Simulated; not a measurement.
# W6P2, a composed functional: a self-consistent calculation at fixed positions

Program: an electronic-structure code (development build), plane waves with its own PAW datasets. The cell is a known structure type with other elements put in, at an estimated volume. It was generated, and needn't be a real material.

## Input

Lengths are in Å, energies in eV and positions fractional. Keys for the starting density, mixing and convergence are left out.

```yaml
crystal:
  lattice:
    - [2.308665, 3.998721, 0.0]
    - [-2.308665, 3.998721, 0.0]
    - [0.0, 0.0, 8.194849]
  atoms:
    - { symbol: W, position: [0.0, 0.0, 0.25] }
    - { symbol: W, position: [0.0, 0.0, 0.75] }
    - { symbol: W, position: [0.3333, 0.3334, 0.58062] }
    - { symbol: W, position: [0.6666, 0.6667, 0.08062] }
    - { symbol: W, position: [0.3333, 0.3334, 0.91938] }
    - { symbol: W, position: [0.6667, 0.6667, 0.41938] }
    - { symbol: P, position: [0.3333, 0.3334, 0.25] }
    - { symbol: P, position: [0.6666, 0.6667, 0.75] }
kpoints:
  mp_grid: { grid: [5, 5, 3], shift: [0.0, 0.0, 0.0] }
magnetization:
  spin_polarized: false
scf:
  occupations: { method: fermi_dirac }
  lower_state_search: "off"
hamiltonian:
  pseudopotentials: { kind: paw }
  xc: { exchange: pbe, correlation: pbe }
basis:
  ecutwfc: 420
```

## Result

- Free energy: -63812.8798 eV per cell, -7976.6100 eV per atom (its zero depends on the PAW datasets)
- Energy extrapolated to zero smearing: -63812.7296 eV per cell
- Valence electrons: 94
- k-points at the start of the run: 38
- Spin: not polarised

Electrons near each atom are the smooth valence density's integral over a sphere (radii in Å: W 1.40, P 1.39). The spheres may overlap, only waves up to 11 Å⁻¹ are summed, and the values aren't ionic charges.

| Atom | Electrons |
|---|---|
| W 1 | 12.16 |
| W 2 | 12.16 |
| W 3 | 12.20 |
| W 4 | 12.20 |
| W 5 | 12.20 |
| W 6 | 12.20 |
| P 7 | 4.64 |
| P 8 | 4.64 |

Long-wave Fourier components of the smooth valence density, as its integral over the cell times exp(-iG·r), in electrons:

| h k l | d, Å | Re | Im |
|---|---|---|---|
| 0 0 2 | 4.097 | -4.60 | 0.00 |
| 0 1 0 | 3.999 | -2.77 | 0.01 |
| 1 0 0 | 3.999 | -2.76 | 0.00 |
| 1 1 0 | 3.999 | -2.76 | 0.00 |
| 0 1 1 | 3.594 | 10.6 | 0.00 |
| 0 1 -1 | 3.594 | -10.6 | 0.00 |
| 1 0 1 | 3.594 | 10.6 | 0.00 |
| 1 0 -1 | 3.594 | -10.6 | 0.00 |
| 1 1 1 | 3.594 | -10.6 | 0.00 |
| 1 1 -1 | 3.594 | 10.6 | 0.00 |
| 0 1 2 | 2.862 | -19.4 | 0.00 |
| 0 1 -2 | 2.862 | -19.4 | 0.00 |
| 1 0 2 | 2.862 | -19.4 | 0.00 |
| 1 0 -2 | 2.862 | -19.4 | 0.00 |

This state isn't known to be the ground state.
